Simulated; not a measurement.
# Bi4Cs6, a composed functional: a self-consistent calculation at fixed positions

Program: an electronic-structure code (development build), plane waves with its own PAW datasets. The cell is a slab in vacuum. It was generated, and needn't be a real material.

## Input

Lengths are in Å, energies in eV and positions fractional. Keys for the starting density, mixing and convergence are left out.

```yaml
crystal:
  lattice:
    - [10.277856, 0.0, 0.0]
    - [1.365686, 7.225595, 0.0]
    - [0.0, 0.0, 15.478441]
  atoms:
    - { symbol: Bi, position: [0.960893, 0.850009, 0.377742] }
    - { symbol: Bi, position: [0.746625, 0.650964, 0.300196] }
    - { symbol: Bi, position: [0.185439, 0.109167, 0.086938] }
    - { symbol: Bi, position: [0.389137, 0.280398, 0.165537] }
    - { symbol: Cs, position: [0.528078, 0.731771, 0.084955] }
    - { symbol: Cs, position: [0.094935, 0.275224, 0.348955] }
    - { symbol: Cs, position: [0.589577, 0.219724, 0.39066] }
    - { symbol: Cs, position: [0.031768, 0.639823, 0.118478] }
    - { symbol: Cs, position: [0.806049, 0.12879, 0.160352] }
    - { symbol: Cs, position: [0.364084, 0.809037, 0.297787] }
kpoints:
  mp_grid: { grid: [2, 3, 1], shift: [0.5, 0.5, 0.0] }
magnetization:
  spin_polarized: false
scf:
  occupations: { method: fermi_dirac, width: 0.1443 }
  lower_state_search: "off"
hamiltonian:
  pseudopotentials: { kind: paw }
  xc: { exchange: { b88: 0.7, slater: 0.3 }, correlation: pbe }
basis:
  ecutwfc: 420
```

## Result

- Free energy: -82931.3410 eV per cell, -8293.1341 eV per atom (its zero depends on the PAW datasets)
- Energy extrapolated to zero smearing: -82931.0585 eV per cell
- Valence electrons: 114
- k-points at the start of the run: 3
- Spin: not polarised

Electrons near each atom are the smooth valence density's integral over a sphere (radii in Å: Bi 1.40, Cs 1.40). The spheres may overlap, only waves up to 11 Å⁻¹ are summed, and the values aren't ionic charges.

| Atom | Electrons |
|---|---|
| Bi 1 | 12.80 |
| Bi 2 | 12.82 |
| Bi 3 | 12.84 |
| Bi 4 | 12.85 |
| Cs 5 | 6.68 |
| Cs 6 | 6.68 |
| Cs 7 | 6.67 |
| Cs 8 | 6.68 |
| Cs 9 | 6.68 |
| Cs 10 | 6.68 |

Long-wave Fourier components of the smooth valence density, as its integral over the cell times exp(-iG·r), in electrons:

| h k l | d, Å | Re | Im |
|---|---|---|---|
| 0 0 1 | 15.478 | 8.95 | -82.4 |
| 1 0 0 | 10.099 | 5.75 | -3.53 |
| 1 0 1 | 8.458 | -6.64 | -20.0 |
| 1 0 -1 | 8.458 | -7.88 | -15.1 |
| 0 0 2 | 7.739 | -17.3 | -4.50 |
| 0 1 0 | 7.226 | 10.3 | 0.15 |
| 0 1 1 | 6.547 | 3.13 | -14.6 |
| 0 1 -1 | 6.547 | 0.51 | -6.27 |
| 1 1 0 | 6.473 | -11.9 | 0.42 |
| 1 0 2 | 6.143 | -15.0 | 2.87 |
| 1 0 -2 | 6.143 | 25.0 | -18.6 |
| 1 1 1 | 5.972 | -4.49 | -1.21 |
| 1 1 -1 | 5.972 | -7.35 | -21.1 |
| 1 -1 0 | 5.419 | 26.5 | -17.3 |

This state isn't known to be the ground state.
